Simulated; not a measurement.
# O2Eu2, a composed functional: a self-consistent calculation at fixed positions

Program: an electronic-structure code (development build), plane waves with its own PAW datasets. The cell is a crystal's, with a point defect. It was generated, and needn't be a real material.

## Input

Lengths are in Å, energies in eV and positions fractional. Keys for the starting density, mixing and convergence are left out.

```yaml
crystal:
  lattice:
    - [0.021814, 4.165556, 0.022526]
    - [3.718668, 0.021814, -0.072894]
    - [1.985561, 2.058048, -6.880718]
  atoms:
    - { symbol: O, position: [0.245869, 0.72747, 0.500857] }
    - { symbol: O, position: [0.756208, 0.242306, 0.498802] }
    - { symbol: Eu, position: [0.339733, 0.314215, 0.32561], spin: 7.0 }
    - { symbol: Eu, position: [0.659675, 0.669755, 0.678201], spin: 7.0 }
kpoints:
  mp_grid: { grid: [3, 3, 2], shift: [0, 0, 0] }
magnetization:
  spin_polarized: true
scf:
  occupations: { method: fermi_dirac }
hamiltonian:
  pseudopotentials: { kind: paw }
  xc:
    exchange: hjs_pbesol
    correlation: pbesol
    exx: { coeff: 0.229, omega: 0.24 }
basis:
  ecutwfc: 420
```

## Result

The hybrid ran on the mesh above. Its free energy and density were then corrected to a 5×5×3 mesh, by adding the change that a PBEsol run showed between the two meshes.

- Free energy: -18511.4655 eV per cell, -4627.8664 eV per atom (its zero depends on the PAW datasets)
- Valence electrons: 46
- k-points at the start of the run: 10
- Spin: collinear
- Total spin moment of the cell: about 13.6 μB

Electrons near each atom are the smooth valence density's integral over a sphere (radii in Å: O 0.95, Eu 1.40). The spheres may overlap, only waves up to 11 Å⁻¹ are summed, and the values aren't ionic charges. The spin moments are the program's own, from other spheres that don't overlap.

| Atom | Electrons | Spin moment, μB |
|---|---|---|
| O 1 | 5.74 | -0.06 |
| O 2 | 5.74 | -0.06 |
| Eu 3 | 14.93 | 6.28 |
| Eu 4 | 14.94 | 6.29 |

Long-wave Fourier components of the smooth valence density, as its integral over the cell times exp(-iG·r), in electrons:

| h k l | d, Å | Re | Im |
|---|---|---|---|
| 0 0 1 | 6.852 | -25.0 | 0.15 |
| 1 0 0 | 3.997 | -12.5 | -0.01 |
| 1 0 1 | 3.973 | -12.6 | 0.11 |
| 0 1 1 | 3.621 | -13.2 | -0.50 |
| 0 1 0 | 3.554 | -10.2 | -0.53 |
| 0 0 2 | 3.426 | -2.95 | 0.33 |
| 1 0 -1 | 3.095 | 19.6 | 0.28 |
| 1 0 2 | 3.061 | 20.0 | -0.44 |
| 0 1 2 | 2.936 | 18.5 | 0.47 |
| 0 1 -1 | 2.833 | 19.0 | 1.20 |
| 1 1 1 | 2.789 | 9.45 | -0.05 |
| 1 -1 0 | 2.758 | 9.28 | 0.01 |
| 1 1 2 | 2.602 | 2.06 | 0.58 |
| 1 -1 -1 | 2.589 | 2.44 | -0.65 |

This state isn't known to be the ground state.
